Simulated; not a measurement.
# Fe2B2S, a composed functional: a self-consistent calculation at fixed positions

Program: an electronic-structure code (development build), plane waves with its own PAW datasets. The cell is a known structure type with other elements put in, then strained and with its atoms displaced. It was generated, and needn't be a real material.

## Input

Lengths are in Å, energies in eV and positions fractional. Keys for the starting density, mixing and convergence are left out.

```yaml
crystal:
  lattice:
    - [-0.090429, 3.299731, -0.006584]
    - [3.26359, -0.090429, 0.051536]
    - [1.517939, 1.613421, -4.609924]
  atoms:
    - { symbol: Fe, position: [0.731011, 0.286777, 0.515896] }
    - { symbol: Fe, position: [0.193591, 0.735737, 0.532117] }
    - { symbol: B, position: [0.349857, 0.357878, 0.261512] }
    - { symbol: B, position: [0.634581, 0.568969, 0.759458] }
    - { symbol: S, position: [0.97828, 0.032791, 0.991754] }
kpoints:
  mp_grid: { grid: [4, 4, 3], shift: [0, 0, 0] }
magnetization:
  spin_polarized: false
scf:
  occupations: { method: fermi_dirac }
hamiltonian:
  pseudopotentials: { kind: paw }
  xc:
    exchange: hjs_pbesol
    correlation: pbesol
    exx: { coeff: 0.233, omega: 0.219 }
basis:
  ecutwfc: 420
```

## Result

The hybrid ran on the mesh above. Its free energy and density were then corrected to a 6×6×4 mesh, by adding the change that a PBEsol run showed between the two meshes.

- Free energy: -10101.7353 eV per cell, -2020.3471 eV per atom (its zero depends on the PAW datasets)
- Valence electrons: 44
- k-points at the start of the run: 26
- Spin: not polarised

Electrons near each atom are the smooth valence density's integral over a sphere (radii in Å: Fe 1.40, B 1.15, S 1.32). The spheres may overlap, only waves up to 11 Å⁻¹ are summed, and the values aren't ionic charges.

| Atom | Electrons |
|---|---|
| Fe 1 | 17.12 |
| Fe 2 | 17.03 |
| B 3 | 2.89 |
| B 4 | 3.48 |
| S 5 | 5.15 |

Long-wave Fourier components of the smooth valence density, as its integral over the cell times exp(-iG·r), in electrons:

| h k l | d, Å | Re | Im |
|---|---|---|---|
| 0 0 1 | 4.631 | -23.1 | 4.32 |
| 1 0 1 | 3.108 | -1.15 | 0.36 |
| 0 1 0 | 3.104 | -3.33 | -0.75 |
| 1 0 0 | 3.103 | 3.61 | 0.97 |
| 0 1 1 | 3.045 | 3.47 | -1.26 |
| 1 -1 0 | 2.384 | -15.8 | -5.83 |
| 0 0 2 | 2.315 | 18.1 | -5.30 |
| 0 1 -1 | 2.276 | 6.30 | 0.36 |
| 1 1 1 | 2.256 | -15.7 | 0.03 |
| 1 0 2 | 2.256 | 2.68 | 0.16 |
| 1 0 -1 | 2.250 | -0.38 | -0.97 |
| 0 1 2 | 2.208 | 1.39 | 0.45 |
| 1 -1 1 | 2.141 | 18.7 | 3.18 |
| 1 -1 -1 | 2.099 | 16.2 | 8.11 |

This state isn't known to be the ground state.
